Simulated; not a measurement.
# Te2In2F9, PBE: a self-consistent calculation at fixed positions

Program: an electronic-structure code (development build), plane waves with its own PAW datasets. The cell is a known structure type with other elements put in, then strained and with its atoms displaced. It was generated, and needn't be a real material.

## Input

Lengths are in Å, energies in eV and positions fractional. Keys for the starting density, mixing and convergence are left out.

```yaml
crystal:
  lattice:
    - [5.397535, 0.086137, -0.023746]
    - [-0.16924, 5.603735, -0.076361]
    - [-0.30268, -2.601406, 7.460665]
  atoms:
    - { symbol: Te, position: [0.282653, 0.665531, 0.161341] }
    - { symbol: Te, position: [0.733955, 0.306359, 0.815895] }
    - { symbol: In, position: [0.256627, 0.641538, 0.618192] }
    - { symbol: In, position: [0.768574, 0.348527, 0.370928] }
    - { symbol: F, position: [0.101538, 0.590085, 0.36308] }
    - { symbol: F, position: [0.928424, 0.35511, 0.641258] }
    - { symbol: F, position: [0.492141, 0.375666, 0.126802] }
    - { symbol: F, position: [0.48787, 0.594219, 0.855494] }
    - { symbol: F, position: [0.013158, 0.487298, 0.985113] }
    - { symbol: F, position: [0.151788, 0.942691, 0.766557] }
    - { symbol: F, position: [0.822929, 0.060452, 0.241222] }
    - { symbol: F, position: [0.584523, 0.732674, 0.504605] }
    - { symbol: F, position: [0.432146, 0.280257, 0.483448] }
kpoints:
  mp_grid: { grid: [4, 4, 3], shift: [0.0, 0.0, 0.5] }
magnetization:
  spin_polarized: false
scf:
  occupations: { method: fermi_dirac }
  lower_state_search: "off"
hamiltonian:
  pseudopotentials: { kind: paw }
  xc: pbe
basis:
  ecutwfc: 420
```

## Result

- Free energy: -32420.9003 eV per cell, -2493.9154 eV per atom (its zero depends on the PAW datasets)
- Energy extrapolated to zero smearing: -32420.8217 eV per cell
- Valence electrons: 121
- k-points at the start of the run: 26
- Spin: not polarised

Electrons near each atom are the smooth valence density's integral over a sphere (radii in Å: Te 1.40, In 1.40, F 0.96). The spheres may overlap, only waves up to 11 Å⁻¹ are summed, and the values aren't ionic charges.

| Atom | Electrons |
|---|---|
| Te 1 | 14.29 |
| Te 2 | 14.40 |
| In 3 | 11.89 |
| In 4 | 12.50 |
| F 5 | 6.76 |
| F 6 | 6.80 |
| F 7 | 6.73 |
| F 8 | 6.70 |
| F 9 | 6.80 |
| F 10 | 6.77 |
| F 11 | 6.93 |
| F 12 | 6.68 |
| F 13 | 6.70 |

Long-wave Fourier components of the smooth valence density, as its integral over the cell times exp(-iG·r), in electrons:

| h k l | d, Å | Re | Im |
|---|---|---|---|
| 0 0 1 | 7.423 | -8.69 | 1.12 |
| 1 0 0 | 5.389 | -3.72 | -1.09 |
| 0 1 0 | 5.269 | -38.8 | -4.37 |
| 0 1 -1 | 5.220 | -4.07 | -0.67 |
| 1 0 -1 | 4.482 | 2.36 | -3.86 |
| 1 0 1 | 4.250 | -0.92 | -0.18 |
| 1 -1 0 | 3.830 | -31.5 | 8.01 |
| 1 1 -1 | 3.763 | -12.7 | -1.14 |
| 0 1 1 | 3.736 | 2.58 | 1.19 |
| 1 -1 1 | 3.736 | 9.61 | -0.89 |
| 0 0 2 | 3.711 | -9.49 | 0.80 |
| 1 1 0 | 3.708 | 39.5 | 2.35 |
| 0 1 -2 | 3.684 | -26.7 | 3.48 |
| 1 -1 -1 | 3.147 | -4.45 | -1.31 |

This state isn't known to be the ground state.
